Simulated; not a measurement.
# Cu2F6Ni2, r2SCAN: a self-consistent calculation at fixed positions

Program: an electronic-structure code (development build), plane waves with its own PAW datasets. The cell is a known structure type with other elements put in, at an estimated volume. It was generated, and needn't be a real material.

## Input

Lengths are in Å, energies in eV and positions fractional. Keys for the starting density, mixing and convergence are left out.

```yaml
crystal:
  lattice:
    - [3.70964122, 3.70964122, 0.0]
    - [0.0, 3.70964122, 3.70964122]
    - [3.70964122, 0.0, 3.70964122]
  atoms:
    - { symbol: Cu, position: [0.25, 0.25, 0.25], spin: 1.0 }
    - { symbol: Cu, position: [0.75, 0.75, 0.75], spin: -1.0 }
    - { symbol: F, position: [0.0, 0.5, 0.0] }
    - { symbol: F, position: [0.5, 0.0, 0.5] }
    - { symbol: F, position: [0.0, 0.0, 0.5] }
    - { symbol: F, position: [0.5, 0.5, 0.0] }
    - { symbol: F, position: [0.0, 0.5, 0.5] }
    - { symbol: F, position: [0.5, 0.0, 0.0] }
    - { symbol: Ni, position: [0.0, 0.0, 0.0], spin: 2.0 }
    - { symbol: Ni, position: [0.5, 0.5, 0.5], spin: -2.0 }
kpoints:
  mp_grid: { grid: [4, 4, 4], shift: [0.0, 0.0, 0.0] }
magnetization:
  spin_polarized: true
scf:
  occupations: { method: methfessel_paxton, width: 0.0389 }
hamiltonian:
  pseudopotentials: { kind: paw }
  xc: r2scan
basis:
  ecutwfc: 500
```

## Result

- Free energy: -29804.3931 eV per cell, -2980.4393 eV per atom (its zero depends on the PAW datasets)
- Energy extrapolated to zero smearing: -29804.3930 eV per cell
- Valence electrons: 116
- k-points at the start of the run: 36 (the crystal's symmetry wasn't imposed)
- Spin: collinear
- Total spin moment of the cell: about -1.8 μB

Electrons near each atom are the smooth valence density's integral over a sphere (radii in Å: Cu 1.40, F 0.96, Ni 1.38). The spheres may overlap, only waves up to 11 Å⁻¹ are summed, and the values aren't ionic charges. The spin moments are the program's own, from other spheres that don't overlap.

| Atom | Electrons | Spin moment, μB |
|---|---|---|
| Cu 1 | 20.37 | -0.71 |
| Cu 2 | 20.37 | -0.71 |
| F 3 | 6.81 | -0.07 |
| F 4 | 6.81 | -0.07 |
| F 5 | 6.81 | -0.07 |
| F 6 | 6.81 | -0.07 |
| F 7 | 6.81 | -0.07 |
| F 8 | 6.81 | -0.07 |
| Ni 9 | 16.82 | 1.09 |
| Ni 10 | 16.83 | -1.07 |

Long-wave Fourier components of the smooth valence density, as its integral over the cell times exp(-iG·r), in electrons:

| h k l | d, Å | Re | Im |
|---|---|---|---|
| 1 1 0 | 3.710 | -13.8 | 0.00 |
| 0 1 1 | 3.710 | -13.8 | 0.00 |
| 1 0 1 | 3.710 | -13.8 | 0.00 |
| 1 2 1 | 2.623 | 42.6 | 0.00 |
| 0 1 -1 | 2.623 | 42.6 | 0.00 |
| 1 0 -1 | 2.623 | 42.4 | 0.00 |
| 1 -1 0 | 2.623 | 42.6 | 0.00 |
| 2 1 1 | 2.623 | 42.4 | 0.00 |
| 1 1 2 | 2.623 | 42.4 | 0.00 |
| 0 2 0 | 2.142 | 24.5 | 0.00 |
| 2 0 0 | 2.142 | 24.1 | 0.00 |
| 0 0 2 | 2.142 | 24.1 | 0.00 |
| 2 2 2 | 2.142 | 24.1 | 0.00 |
| 2 2 0 | 1.855 | 63.7 | 0.00 |

This state isn't known to be the ground state.
